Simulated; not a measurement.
# F6TaCs2, PBE: a self-consistent calculation at fixed positions

Program: an electronic-structure code (development build), plane waves with its own PAW datasets. The cell is a known structure type with other elements put in, at an estimated volume. It was generated, and needn't be a real material.

## Input

Lengths are in Å, energies in eV and positions fractional. Keys for the starting density, mixing and convergence are left out.

```yaml
crystal:
  lattice:
    - [0.0, 4.596873, 4.596873]
    - [4.596873, 0.0, 4.596873]
    - [4.596873, 4.596873, 0.0]
  atoms:
    - { symbol: F, position: [0.808, 0.192, 0.192] }
    - { symbol: F, position: [0.192, 0.808, 0.192] }
    - { symbol: F, position: [0.192, 0.808, 0.808] }
    - { symbol: F, position: [0.808, 0.192, 0.808] }
    - { symbol: F, position: [0.192, 0.192, 0.808] }
    - { symbol: F, position: [0.808, 0.808, 0.192] }
    - { symbol: Ta, position: [0.0, 0.0, 0.0] }
    - { symbol: Cs, position: [0.25, 0.25, 0.25] }
    - { symbol: Cs, position: [0.75, 0.75, 0.75] }
kpoints:
  mp_grid: { grid: [4, 4, 4], shift: [0.0, 0.0, 0.0] }
magnetization:
  spin_polarized: false
scf:
  occupations: { method: fermi_dirac }
  lower_state_search: "off"
hamiltonian:
  pseudopotentials: { kind: paw }
  xc: pbe
basis:
  ecutwfc: 420
```

## Result

- Free energy: -26129.2183 eV per cell, -2903.2465 eV per atom (its zero depends on the PAW datasets)
- Energy extrapolated to zero smearing: -26129.1359 eV per cell
- Valence electrons: 73
- k-points at the start of the run: 8
- Spin: not polarised

Electrons near each atom are the smooth valence density's integral over a sphere (radii in Å: F 0.96, Ta 1.40, Cs 1.40). The spheres may overlap, only waves up to 11 Å⁻¹ are summed, and the values aren't ionic charges.

| Atom | Electrons |
|---|---|
| F 1 | 6.87 |
| F 2 | 6.87 |
| F 3 | 6.87 |
| F 4 | 6.87 |
| F 5 | 6.87 |
| F 6 | 6.87 |
| Ta 7 | 14.55 |
| Cs 8 | 6.69 |
| Cs 9 | 6.69 |

Long-wave Fourier components of the smooth valence density, as its integral over the cell times exp(-iG·r), in electrons:

| h k l | d, Å | Re | Im |
|---|---|---|---|
| 0 0 1 | 5.308 | 23.8 | 0.00 |
| 0 1 0 | 5.308 | 23.8 | 0.00 |
| 1 0 0 | 5.308 | 23.8 | 0.00 |
| 1 1 1 | 5.308 | 23.8 | 0.00 |
| 0 1 1 | 4.597 | 14.4 | 0.00 |
| 1 0 1 | 4.597 | 14.4 | 0.00 |
| 1 1 0 | 4.597 | 14.4 | 0.00 |
| 1 2 1 | 3.251 | 8.42 | 0.00 |
| 2 1 1 | 3.251 | 8.42 | 0.00 |
| 0 1 -1 | 3.251 | 8.42 | 0.00 |
| 1 0 -1 | 3.251 | 8.42 | 0.00 |
| 1 1 2 | 3.251 | 8.42 | 0.00 |
| 1 -1 0 | 3.251 | 8.42 | 0.00 |
| 0 1 2 | 2.772 | 4.12 | 0.00 |

This state isn't known to be the ground state.
